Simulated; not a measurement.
# ZrSi2Cd2, a composed functional: a self-consistent calculation at fixed positions

Program: an electronic-structure code (development build), plane waves with its own PAW datasets. The cell is a known structure type with other elements put in, at an estimated volume. It was generated, and needn't be a real material.

## Input

Lengths are in Å, energies in eV and positions fractional. Keys for the starting density, mixing and convergence are left out.

```yaml
crystal:
  lattice:
    - [0.0, 4.298608, 0.0]
    - [4.298608, 0.0, 0.0]
    - [2.149304, 2.149304, -5.481668]
  atoms:
    - { symbol: Zr, position: [0.0, 0.0, 0.0] }
    - { symbol: Si, position: [0.391, 0.391, 0.218] }
    - { symbol: Si, position: [0.609, 0.609, 0.782] }
    - { symbol: Cd, position: [0.75, 0.25, 0.5] }
    - { symbol: Cd, position: [0.25, 0.75, 0.5] }
kpoints:
  mp_grid: { grid: [3, 3, 2], shift: [0, 0, 0] }
magnetization:
  spin_polarized: false
scf:
  occupations: { method: fermi_dirac, width: 0.0792 }
hamiltonian:
  pseudopotentials: { kind: paw }
  xc: { preset: r2scan0, exx: 0.252 }
basis:
  ecutwfc: 500
```

## Result

The hybrid ran on the mesh above. Its free energy and density were then corrected to a 5×5×4 mesh, by adding the change that an r2SCAN run showed between the two meshes.

- Free energy: -22006.3493 eV per cell, -4401.2699 eV per atom (its zero depends on the PAW datasets)
- Valence electrons: 60
- k-points at the start of the run: 8
- Spin: not polarised

Electrons near each atom are the smooth valence density's integral over a sphere (radii in Å: Zr 1.40, Si 1.40, Cd 1.40). The spheres may overlap, only waves up to 11 Å⁻¹ are summed, and the values aren't ionic charges.

| Atom | Electrons |
|---|---|
| Zr 1 | 9.65 |
| Si 2 | 3.40 |
| Si 3 | 3.40 |
| Cd 4 | 18.93 |
| Cd 5 | 18.93 |

Long-wave Fourier components of the smooth valence density, as its integral over the cell times exp(-iG·r), in electrons:

| h k l | d, Å | Re | Im |
|---|---|---|---|
| 0 0 1 | 5.482 | -24.6 | 0.00 |
| 0 1 0 | 4.002 | 4.58 | 0.00 |
| 0 1 1 | 4.002 | 4.58 | 0.00 |
| 1 0 0 | 4.002 | 4.58 | 0.00 |
| 1 0 1 | 4.002 | 4.58 | 0.00 |
| 1 1 1 | 3.040 | -19.1 | 0.00 |
| 1 -1 0 | 3.040 | -19.1 | 0.00 |
| 0 1 2 | 2.784 | 5.98 | 0.00 |
| 0 1 -1 | 2.784 | 5.98 | 0.00 |
| 1 0 2 | 2.784 | 5.98 | 0.00 |
| 1 0 -1 | 2.784 | 5.98 | 0.00 |
| 0 0 2 | 2.741 | 28.8 | 0.00 |
| 1 1 0 | 2.658 | 29.8 | 0.00 |
| 1 1 2 | 2.658 | 29.9 | 0.00 |

This state isn't known to be the ground state.
